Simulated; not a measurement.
# Si4Au4Cd4, r2SCAN: a self-consistent calculation at fixed positions

Program: an electronic-structure code (development build), plane waves with its own PAW datasets. The cell is disordered. It was generated, and needn't be a real material.

## Input

Lengths are in Å, energies in eV and positions fractional. Keys for the starting density, mixing and convergence are left out.

```yaml
crystal:
  lattice:
    - [6.67454, 0.524321, -0.04594]
    - [-0.981312, 6.397797, -0.448319]
    - [-0.371945, -2.172694, 6.869526]
  atoms:
    - { symbol: Si, position: [0.617205, 0.567489, 0.308404] }
    - { symbol: Si, position: [0.789726, 0.361632, 0.945246] }
    - { symbol: Si, position: [0.975925, 0.006358, 0.237646] }
    - { symbol: Si, position: [0.626997, 0.097743, 0.110072] }
    - { symbol: Au, position: [0.47102, 0.614613, 0.92717] }
    - { symbol: Au, position: [0.873487, 0.751773, 0.837078] }
    - { symbol: Au, position: [0.202878, 0.290193, 0.592106] }
    - { symbol: Au, position: [0.382398, 0.91158, 0.321282] }
    - { symbol: Cd, position: [0.749387, 0.290577, 0.528186] }
    - { symbol: Cd, position: [0.23183, 0.344054, 0.189199] }
    - { symbol: Cd, position: [0.016603, 0.713235, 0.443915] }
    - { symbol: Cd, position: [0.29588, 0.974995, 0.809829] }
kpoints:
  mp_grid: { grid: [3, 3, 3], shift: [0.0, 0.0, 0.0] }
magnetization:
  spin_polarized: false
scf:
  occupations: { method: fermi_dirac, width: 0.0552 }
  lower_state_search: "off"
hamiltonian:
  pseudopotentials: { kind: paw }
  xc: r2scan
basis:
  ecutwfc: 500
```

## Result

- Free energy: -88277.6799 eV per cell, -7356.4733 eV per atom (its zero depends on the PAW datasets)
- Energy extrapolated to zero smearing: -88277.6567 eV per cell
- Valence electrons: 172
- k-points at the start of the run: 14
- Spin: not polarised

Electrons near each atom are the smooth valence density's integral over a sphere (radii in Å: Si 1.40, Au 1.40, Cd 1.40). The spheres may overlap, only waves up to 11 Å⁻¹ are summed, and the values aren't ionic charges.

| Atom | Electrons |
|---|---|
| Si 1 | 2.94 |
| Si 2 | 2.85 |
| Si 3 | 3.00 |
| Si 4 | 3.04 |
| Au 5 | 17.72 |
| Au 6 | 17.72 |
| Au 7 | 17.71 |
| Au 8 | 17.74 |
| Cd 9 | 18.63 |
| Cd 10 | 18.66 |
| Cd 11 | 18.67 |
| Cd 12 | 18.60 |

Long-wave Fourier components of the smooth valence density, as its integral over the cell times exp(-iG·r), in electrons:

| h k l | d, Å | Re | Im |
|---|---|---|---|
| 0 0 1 | 6.700 | -14.6 | 6.29 |
| 1 0 0 | 6.633 | 1.84 | -30.3 |
| 0 1 0 | 6.029 | -2.54 | 5.69 |
| 0 1 -1 | 5.607 | 7.29 | 17.2 |
| 1 0 -1 | 5.011 | -12.2 | -7.83 |
| 1 -1 0 | 4.726 | 2.79 | -18.5 |
| 1 0 1 | 4.463 | -34.0 | -0.21 |
| 1 -1 1 | 4.293 | 44.0 | 27.7 |
| 1 1 -1 | 4.271 | -8.82 | -12.9 |
| 1 1 0 | 4.237 | -15.6 | -9.78 |
| 0 1 1 | 3.841 | -9.22 | 22.1 |
| 1 -1 -1 | 3.539 | 11.5 | 4.77 |
| 0 1 -2 | 3.521 | 34.6 | -22.9 |
| 0 0 2 | 3.350 | 1.52 | 24.2 |

This state isn't known to be the ground state.
